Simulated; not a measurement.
# Si2Ir2F, r2SCAN: a self-consistent calculation at fixed positions

Program: an electronic-structure code (development build), plane waves with its own PAW datasets. The cell is a known structure type with other elements put in, at an estimated volume. It was generated, and needn't be a real material.

## Input

Lengths are in Å, energies in eV and positions fractional. Keys for the starting density, mixing and convergence are left out.

```yaml
crystal:
  lattice:
    - [0.0, 3.726613, 0.0]
    - [3.726613, 0.0, 0.0]
    - [1.863307, 1.863307, -4.613489]
  atoms:
    - { symbol: Si, position: [0.375, 0.375, 0.25] }
    - { symbol: Si, position: [0.625, 0.625, 0.75] }
    - { symbol: Ir, position: [0.75, 0.25, 0.5] }
    - { symbol: Ir, position: [0.25, 0.75, 0.5] }
    - { symbol: F, position: [0.0, 0.0, 0.0] }
kpoints:
  mp_grid: { grid: [5, 5, 4], shift: [0.0, 0.0, 0.0] }
magnetization:
  spin_polarized: false
scf:
  occupations: { method: fermi_dirac }
  lower_state_search: "off"
hamiltonian:
  pseudopotentials: { kind: paw }
  xc: r2scan
basis:
  ecutwfc: 500
```

## Result

- Free energy: -25983.5666 eV per cell, -5196.7133 eV per atom (its zero depends on the PAW datasets)
- Energy extrapolated to zero smearing: -25983.5440 eV per cell
- Valence electrons: 49
- k-points at the start of the run: 33
- Spin: not polarised

Electrons near each atom are the smooth valence density's integral over a sphere (radii in Å: Si 1.40, Ir 1.40, F 0.96). The spheres may overlap, only waves up to 11 Å⁻¹ are summed, and the values aren't ionic charges.

| Atom | Electrons |
|---|---|
| Si 1 | 5.01 |
| Si 2 | 5.01 |
| Ir 3 | 16.97 |
| Ir 4 | 16.97 |
| F 5 | 6.65 |

Long-wave Fourier components of the smooth valence density, as its integral over the cell times exp(-iG·r), in electrons:

| h k l | d, Å | Re | Im |
|---|---|---|---|
| 0 0 1 | 4.614 | -20.5 | 0.00 |
| 0 1 1 | 3.455 | 3.74 | 0.00 |
| 1 0 0 | 3.455 | 3.74 | 0.00 |
| 0 1 0 | 3.455 | 3.74 | 0.00 |
| 1 0 1 | 3.455 | 3.74 | 0.00 |
| 1 1 1 | 2.635 | -10.8 | 0.00 |
| 1 -1 0 | 2.635 | -10.8 | 0.00 |
| 0 1 2 | 2.372 | 5.50 | 0.00 |
| 1 0 -1 | 2.372 | 5.50 | 0.00 |
| 0 1 -1 | 2.372 | 5.50 | 0.00 |
| 1 0 2 | 2.372 | 5.50 | 0.00 |
| 0 0 2 | 2.307 | 18.5 | 0.00 |
| 1 1 0 | 2.288 | 18.9 | 0.00 |
| 1 1 2 | 2.288 | 18.9 | 0.00 |

This state isn't known to be the ground state.
